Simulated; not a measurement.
# La4Co2Ga4, r2SCAN: a self-consistent calculation at fixed positions

Program: an electronic-structure code (development build), plane waves with its own PAW datasets. The cell is a known structure type with other elements put in, then strained and with its atoms displaced. It was generated, and needn't be a real material.

## Input

Lengths are in Å, energies in eV and positions fractional. Keys for the starting density, mixing and convergence are left out.

```yaml
crystal:
  lattice:
    - [-0.01123, 4.500346, -0.065332]
    - [5.538658, -2.264211, -0.028555]
    - [-0.336539, 2.38902, -9.484582]
  atoms:
    - { symbol: La, position: [0.004063, 0.717644, 0.666407] }
    - { symbol: La, position: [0.097679, 0.406155, 0.318289] }
    - { symbol: Co, position: [0.248048, 0.883881, 0.393035] }
    - { symbol: Co, position: [0.74798, 0.130413, 0.639902] }
    - { symbol: Ga, position: [0.522411, 0.857823, 0.851428] }
    - { symbol: Ga, position: [0.540723, 0.197166, 0.171961] }
    - { symbol: Ga, position: [0.279973, 0.214934, 0.58472] }
    - { symbol: Ga, position: [0.670619, 0.741344, 0.447656] }
    - { symbol: La, position: [0.066978, 0.279508, 0.896815] }
    - { symbol: La, position: [0.857934, 0.758848, 0.074292] }
kpoints:
  mp_grid: { grid: [5, 3, 2], shift: [0.5, 0.5, 0.5] }
magnetization:
  spin_polarized: false
scf:
  occupations: { method: fermi_dirac, width: 0.0174 }
  lower_state_search: "off"
hamiltonian:
  pseudopotentials: { kind: paw }
  xc: r2scan
basis:
  ecutwfc: 500
```

## Result

- Free energy: -50484.4455 eV per cell, -5048.4445 eV per atom (its zero depends on the PAW datasets)
- Energy extrapolated to zero smearing: -50484.4408 eV per cell
- Valence electrons: 130
- k-points at the start of the run: 15
- Spin: not polarised

Electrons near each atom are the smooth valence density's integral over a sphere (radii in Å: La 1.40, Co 1.39, Ga 1.40). The spheres may overlap, only waves up to 11 Å⁻¹ are summed, and the values aren't ionic charges.

| Atom | Electrons |
|---|---|
| La 1 | 8.37 |
| La 2 | 8.30 |
| Co 3 | 16.68 |
| Co 4 | 16.68 |
| Ga 5 | 12.23 |
| Ga 6 | 12.10 |
| Ga 7 | 12.33 |
| Ga 8 | 12.16 |
| La 9 | 8.28 |
| La 10 | 8.21 |

Long-wave Fourier components of the smooth valence density, as its integral over the cell times exp(-iG·r), in electrons:

| h k l | d, Å | Re | Im |
|---|---|---|---|
| 0 0 1 | 9.452 | -25.1 | 4.84 |
| 0 1 0 | 5.532 | 26.0 | 0.79 |
| 0 1 -1 | 4.825 | -13.7 | -11.0 |
| 0 0 2 | 4.726 | 3.19 | -1.31 |
| 0 1 1 | 4.725 | -3.09 | 5.02 |
| 1 -1 1 | 4.107 | -22.5 | 4.93 |
| 1 0 1 | 4.080 | -12.0 | 11.6 |
| 1 0 0 | 4.049 | -7.23 | 1.65 |
| 1 -1 0 | 4.045 | -9.44 | 1.58 |
| 0 1 -2 | 3.636 | 34.0 | 13.0 |
| 0 1 2 | 3.552 | -32.4 | 9.47 |
| 1 -1 2 | 3.539 | 3.23 | -5.67 |
| 1 0 2 | 3.502 | 22.4 | -3.29 |
| 1 0 -1 | 3.444 | 7.42 | 4.33 |

This state isn't known to be the ground state.
